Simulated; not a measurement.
# H3CaPt, r2SCAN: a self-consistent calculation at fixed positions

Program: an electronic-structure code (development build), plane waves with its own PAW datasets. The cell is a known structure type with other elements put in, then strained and with its atoms displaced. It was generated, and needn't be a real material.

## Input

Lengths are in Å, energies in eV and positions fractional. Keys for the starting density, mixing and convergence are left out.

```yaml
crystal:
  lattice:
    - [3.673605, -0.000935, -0.014762]
    - [-0.000935, 3.660844, -0.005785]
    - [-0.014762, -0.005785, 3.637479]
  atoms:
    - { symbol: H, position: [0.498547, 0.990175, 0.99428] }
    - { symbol: H, position: [0.012918, 0.504336, 0.982994] }
    - { symbol: H, position: [0.014976, 0.002607, 0.497881] }
    - { symbol: Ca, position: [0.506358, 0.492324, 0.509255] }
    - { symbol: Pt, position: [0.002835, 0.998662, 0.006228] }
kpoints:
  mp_grid: { grid: [5, 5, 5], shift: [0.0, 0.5, 0.5] }
magnetization:
  spin_polarized: false
scf:
  occupations: { method: fermi_dirac }
  lower_state_search: "off"
hamiltonian:
  pseudopotentials: { kind: paw }
  xc: r2scan
basis:
  ecutwfc: 500
```

## Result

- Free energy: -14409.3771 eV per cell, -2881.8754 eV per atom (its zero depends on the PAW datasets)
- Energy extrapolated to zero smearing: -14409.3695 eV per cell
- Valence electrons: 31
- k-points at the start of the run: 63
- Spin: not polarised

Electrons near each atom are the smooth valence density's integral over a sphere (radii in Å: H 0.66, Ca 1.40, Pt 1.40). The spheres may overlap, only waves up to 11 Å⁻¹ are summed, and the values aren't ionic charges.

| Atom | Electrons |
|---|---|
| H 1 | 0.69 |
| H 2 | 0.69 |
| H 3 | 0.70 |
| Ca 4 | 8.48 |
| Pt 5 | 17.38 |

Long-wave Fourier components of the smooth valence density, as its integral over the cell times exp(-iG·r), in electrons:

| h k l | d, Å | Re | Im |
|---|---|---|---|
| 1 0 0 | 3.674 | 7.09 | -0.10 |
| 0 1 0 | 3.661 | 7.02 | -0.16 |
| 0 0 1 | 3.637 | 6.99 | -0.02 |
| 1 0 -1 | 2.595 | 13.7 | 0.26 |
| 1 -1 0 | 2.594 | 13.6 | -0.66 |
| 1 1 0 | 2.592 | 13.6 | -0.09 |
| 0 1 -1 | 2.584 | 13.5 | 1.07 |
| 0 1 1 | 2.576 | 13.5 | -0.32 |
| 1 0 1 | 2.574 | 13.5 | -0.97 |
| 1 1 -1 | 2.119 | 1.71 | 0.09 |
| 1 -1 -1 | 2.115 | 1.69 | 0.36 |
| 1 -1 1 | 2.108 | 1.69 | 0.12 |
| 1 1 1 | 2.103 | 1.66 | -0.15 |
| 2 0 0 | 1.837 | 9.58 | -0.56 |

This state isn't known to be the ground state.
